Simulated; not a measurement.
# P3Ag3Ca3, r2SCAN: a self-consistent calculation at fixed positions

Program: an electronic-structure code (development build), plane waves with its own PAW datasets. The cell matches entry 7209300 of the Crystallography Open Database, at 1.012 times its volume per atom.

## Input

Lengths are in Å, energies in eV and positions fractional. Keys for the starting density, mixing and convergence are left out.

```yaml
crystal:
  lattice:
    - [7.073955, 0.0, 0.0]
    - [-3.536977, 6.126225, 0.0]
    - [0.0, 0.0, 4.191155]
  atoms:
    - { symbol: P, position: [0.3333, 0.6667, 0.0] }
    - { symbol: P, position: [0.6667, 0.3333, 0.0] }
    - { symbol: Ag, position: [0.2505, 0.0, 0.0] }
    - { symbol: Ag, position: [0.7495, 0.7495, 0.0] }
    - { symbol: Ag, position: [0.0, 0.2505, 0.0] }
    - { symbol: Ca, position: [0.5871, 0.0, 0.5] }
    - { symbol: Ca, position: [0.4129, 0.4129, 0.5] }
    - { symbol: Ca, position: [0.0, 0.5871, 0.5] }
    - { symbol: P, position: [0.0, 0.0, 0.5] }
kpoints:
  mp_grid: { grid: [3, 3, 4], shift: [0.0, 0.0, 0.0] }
magnetization:
  spin_polarized: false
scf:
  occupations: { method: fermi_dirac, width: 0.0397 }
  lower_state_search: "off"
hamiltonian:
  pseudopotentials: { kind: paw }
  xc: r2scan
total_charge: 1
basis:
  ecutwfc: 500
```

## Result

- Free energy: -30572.5990 eV per cell, -3396.9554 eV per atom (its zero depends on the PAW datasets)
- Energy extrapolated to zero smearing: -30572.5888 eV per cell
- Valence electrons: 101
- k-points at the start of the run: 12
- Spin: not polarised

Electrons near each atom are the smooth valence density's integral over a sphere (radii in Å: P 1.39, Ag 1.40, Ca 1.40). The spheres may overlap, only waves up to 11 Å⁻¹ are summed, and the values aren't ionic charges.

| Atom | Electrons |
|---|---|
| P 1 | 4.44 |
| P 2 | 4.44 |
| Ag 3 | 18.04 |
| Ag 4 | 18.04 |
| Ag 5 | 18.04 |
| Ca 6 | 8.42 |
| Ca 7 | 8.42 |
| Ca 8 | 8.42 |
| P 9 | 4.39 |

Long-wave Fourier components of the smooth valence density, as its integral over the cell times exp(-iG·r), in electrons:

| h k l | d, Å | Re | Im |
|---|---|---|---|
| 0 1 0 | 6.126 | 11.0 | 0.00 |
| 1 0 0 | 6.126 | 11.0 | 0.00 |
| 1 -1 0 | 6.126 | 11.0 | 0.00 |
| 0 0 1 | 4.191 | 27.5 | 0.00 |
| 1 1 0 | 3.537 | -14.6 | -15.9 |
| 1 -2 0 | 3.537 | -14.6 | -15.9 |
| 2 -1 0 | 3.537 | -14.6 | 15.9 |
| 0 1 1 | 3.459 | 13.4 | 0.00 |
| 0 1 -1 | 3.459 | 13.4 | 0.00 |
| 1 0 1 | 3.459 | 13.4 | 0.00 |
| 1 0 -1 | 3.459 | 13.4 | 0.00 |
| 1 -1 1 | 3.459 | 13.4 | 0.00 |
| 1 -1 -1 | 3.459 | 13.4 | 0.00 |
| 0 2 0 | 3.063 | -2.04 | 0.00 |

This state isn't known to be the ground state.
